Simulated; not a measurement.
# Ir3Pd3Mn3, LDA with spin-orbit coupling: a self-consistent calculation at fixed positions

Program: an electronic-structure code (development build), plane waves with its own PAW datasets. The cell is a known structure type with other elements put in, at an estimated volume. It was generated, and needn't be a real material.

## Input

Lengths are in Å, energies in eV and positions fractional. Keys for the starting density, mixing and convergence are left out.

```yaml
crystal:
  lattice:
    - [3.194445, 5.532939, 0.0]
    - [-3.194445, 5.532939, 0.0]
    - [0.0, 0.0, 3.442244]
  atoms:
    - { symbol: Ir, position: [0.3333, 0.3334, 0.0] }
    - { symbol: Ir, position: [0.6667, 0.6666, 0.0] }
    - { symbol: Ir, position: [0.0, 0.0, 0.5] }
    - { symbol: Pd, position: [0.2589, 0.7411, 0.0] }
    - { symbol: Pd, position: [0.7411, 0.0, 0.0] }
    - { symbol: Pd, position: [0.0, 0.2589, 0.0] }
    - { symbol: Mn, position: [0.5914, 0.4086, 0.5] }
    - { symbol: Mn, position: [0.4086, 0.0, 0.5] }
    - { symbol: Mn, position: [0.0, 0.5914, 0.5] }
kpoints:
  mp_grid: { grid: [3, 3, 5], shift: [0.0, 0.0, 0.0] }
magnetization:
  noncollinear: true
  spin_orbit: true
scf:
  occupations: { method: fermi_dirac }
hamiltonian:
  pseudopotentials: { kind: paw_fr }
  xc: lda
basis:
  ecutwfc: 420
```

## Result

- Free energy: -67139.0825 eV per cell, -7459.8981 eV per atom (its zero depends on the PAW datasets)
- Energy extrapolated to zero smearing: -67138.8189 eV per cell
- Valence electrons: 150
- k-points at the start of the run: 12
- Spin: spinor wavefunctions, with every site's spin moment under 0.01 μB

Electrons near each atom are the smooth valence density's integral over a sphere (radii in Å: Ir 1.40, Pd 1.40, Mn 1.40). The spheres may overlap, only waves up to 11 Å⁻¹ are summed, and the values aren't ionic charges.

| Atom | Electrons |
|---|---|
| Ir 1 | 16.37 |
| Ir 2 | 16.37 |
| Ir 3 | 16.74 |
| Pd 4 | 18.01 |
| Pd 5 | 18.01 |
| Pd 6 | 18.01 |
| Mn 7 | 14.70 |
| Mn 8 | 14.70 |
| Mn 9 | 14.70 |

Long-wave Fourier components of the smooth valence density, as its integral over the cell times exp(-iG·r), in electrons:

| h k l | d, Å | Re | Im |
|---|---|---|---|
| 0 1 0 | 5.533 | 4.84 | 0.00 |
| 1 1 0 | 5.533 | 4.86 | 0.00 |
| 1 0 0 | 5.533 | 4.86 | 0.00 |
| 0 0 1 | 3.442 | 15.7 | 0.00 |
| 1 2 0 | 3.194 | 4.43 | 4.05 |
| 1 -1 0 | 3.194 | 4.43 | 4.05 |
| 2 1 0 | 3.194 | 4.43 | -4.05 |
| 0 1 1 | 2.923 | -2.31 | 0.00 |
| 0 1 -1 | 2.923 | -2.31 | 0.00 |
| 1 1 1 | 2.923 | -2.30 | 0.00 |
| 1 1 -1 | 2.923 | -2.30 | 0.00 |
| 1 0 1 | 2.923 | -2.30 | 0.00 |
| 1 0 -1 | 2.923 | -2.30 | 0.00 |
| 0 2 0 | 2.767 | 7.27 | 0.00 |

This state isn't known to be the ground state.
